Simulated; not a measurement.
# Pb4O2F2Cl2, PBE: a self-consistent calculation at fixed positions

Program: an electronic-structure code (development build), plane waves with its own PAW datasets. The cell matches entry 9012904 of the Crystallography Open Database, at 1.011 times its volume per atom.

## Input

Lengths are in Å, energies in eV and positions fractional. Keys for the starting density, mixing and convergence are left out.

```yaml
crystal:
  lattice:
    - [-5.750412, 0.0, 0.0]
    - [0.0, -5.750412, 0.0]
    - [0.0, 2.875206, 6.303242]
  atoms:
    - { symbol: Pb, position: [0.7771, 0.89635, 0.2927] }
    - { symbol: Pb, position: [0.2229, 0.39635, 0.2927] }
    - { symbol: Pb, position: [0.7771, 0.60365, 0.7073] }
    - { symbol: Pb, position: [0.2229, 0.10365, 0.7073] }
    - { symbol: O, position: [0.0, 0.25, 0.5] }
    - { symbol: O, position: [0.0, 0.75, 0.5] }
    - { symbol: F, position: [0.5, 0.25, 0.5] }
    - { symbol: F, position: [0.5, 0.75, 0.5] }
    - { symbol: Cl, position: [0.7742, 0.25, 0.0] }
    - { symbol: Cl, position: [0.2258, 0.75, 0.0] }
kpoints:
  mp_grid: { grid: [3, 4, 3], shift: [0.5, 0.5, 0.0] }
magnetization:
  spin_polarized: false
scf:
  occupations: { method: fermi_dirac, width: 0.0315 }
  lower_state_search: "off"
hamiltonian:
  pseudopotentials: { kind: paw }
  xc: pbe
basis:
  ecutwfc: 420
```

## Result

- Free energy: -52541.3779 eV per cell, -5254.1378 eV per atom (its zero depends on the PAW datasets)
- Energy extrapolated to zero smearing: -52541.3779 eV per cell
- Valence electrons: 96
- k-points at the start of the run: 12
- Spin: not polarised

Electrons near each atom are the smooth valence density's integral over a sphere (radii in Å: Pb 1.40, O 0.95, F 0.96, Cl 1.28). The spheres may overlap, only waves up to 11 Å⁻¹ are summed, and the values aren't ionic charges.

| Atom | Electrons |
|---|---|
| Pb 1 | 11.86 |
| Pb 2 | 11.86 |
| Pb 3 | 11.86 |
| Pb 4 | 11.86 |
| O 5 | 5.63 |
| O 6 | 5.63 |
| F 7 | 6.68 |
| F 8 | 6.68 |
| Cl 9 | 6.18 |
| Cl 10 | 6.18 |

Long-wave Fourier components of the smooth valence density, as its integral over the cell times exp(-iG·r), in electrons:

| h k l | d, Å | Re | Im |
|---|---|---|---|
| 0 0 1 | 6.303 | -24.9 | 0.00 |
| 1 0 0 | 5.750 | 7.51 | 0.00 |
| 1 0 1 | 4.248 | 1.64 | 0.00 |
| 1 0 -1 | 4.248 | 1.64 | 0.00 |
| 1 1 0 | 3.870 | -12.8 | 0.00 |
| 1 1 -1 | 3.870 | -12.8 | 0.00 |
| 1 -1 0 | 3.870 | 12.8 | 0.00 |
| 1 -1 1 | 3.870 | 12.8 | 0.00 |
| 0 0 2 | 3.152 | 1.17 | 0.00 |
| 1 1 1 | 2.922 | 33.2 | 0.00 |
| 1 1 -2 | 2.922 | 33.2 | 0.00 |
| 1 -1 2 | 2.922 | -33.2 | 0.00 |
| 1 -1 -1 | 2.922 | -33.2 | 0.00 |
| 0 2 -1 | 2.875 | -15.7 | 0.00 |

This state isn't known to be the ground state.
